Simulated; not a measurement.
# Pd2La2Pb4, PBE: a self-consistent calculation at fixed positions

Program: an electronic-structure code (development build), plane waves with its own PAW datasets. The cell is a known structure type with other elements put in, then strained and with its atoms displaced. It was generated, and needn't be a real material.

## Input

Lengths are in Å, energies in eV and positions fractional. Keys for the starting density, mixing and convergence are left out.

```yaml
crystal:
  lattice:
    - [4.745226, 0.010874, 0.020081]
    - [2.36002, -5.46321, -0.005012]
    - [-0.032317, -0.020916, -7.626991]
  atoms:
    - { symbol: Pd, position: [0.72052, 0.597286, 0.746608] }
    - { symbol: Pd, position: [0.283129, 0.392889, 0.249441] }
    - { symbol: La, position: [0.427846, 0.130123, 0.740609] }
    - { symbol: La, position: [0.593785, 0.803239, 0.264753] }
    - { symbol: Pb, position: [0.116639, 0.728905, 0.949577] }
    - { symbol: Pb, position: [0.894157, 0.269144, 0.414468] }
    - { symbol: Pb, position: [0.83942, 0.265012, 0.050913] }
    - { symbol: Pb, position: [0.206773, 0.675395, 0.545581] }
kpoints:
  mp_grid: { grid: [4, 4, 3], shift: [0.0, 0.5, 0.5] }
magnetization:
  spin_polarized: false
scf:
  occupations: { method: fermi_dirac }
  lower_state_search: "off"
hamiltonian:
  pseudopotentials: { kind: paw }
  xc: pbe
basis:
  ecutwfc: 420
```

## Result

- Free energy: -74074.4737 eV per cell, -9259.3092 eV per atom (its zero depends on the PAW datasets)
- Energy extrapolated to zero smearing: -74074.3938 eV per cell
- Valence electrons: 114
- k-points at the start of the run: 24
- Spin: not polarised

Electrons near each atom are the smooth valence density's integral over a sphere (radii in Å: Pd 1.40, La 1.40, Pb 1.40). The spheres may overlap, only waves up to 11 Å⁻¹ are summed, and the values aren't ionic charges.

| Atom | Electrons |
|---|---|
| Pd 1 | 17.32 |
| Pd 2 | 17.42 |
| La 3 | 8.21 |
| La 4 | 8.26 |
| Pb 5 | 12.16 |
| Pb 6 | 12.26 |
| Pb 7 | 12.21 |
| Pb 8 | 12.21 |

Long-wave Fourier components of the smooth valence density, as its integral over the cell times exp(-iG·r), in electrons:

| h k l | d, Å | Re | Im |
|---|---|---|---|
| 0 0 1 | 7.627 | -0.67 | -2.90 |
| 0 1 0 | 5.468 | -26.3 | -0.23 |
| 0 1 1 | 4.456 | -17.7 | 0.45 |
| 0 1 -1 | 4.433 | 23.7 | -1.59 |
| 1 0 0 | 4.360 | 6.73 | -0.86 |
| 1 1 0 | 4.346 | 2.73 | -1.53 |
| 0 0 2 | 3.813 | -11.2 | 2.81 |
| 1 0 -1 | 3.802 | 14.8 | 7.24 |
| 1 1 -1 | 3.785 | -7.30 | 4.71 |
| 1 0 1 | 3.769 | -8.13 | 2.20 |
| 1 1 1 | 3.767 | 11.4 | 1.73 |
| 0 1 2 | 3.136 | 10.8 | 3.20 |
| 0 1 -2 | 3.120 | 9.73 | 0.54 |
| 1 -1 0 | 2.897 | -7.44 | 4.45 |

This state isn't known to be the ground state.
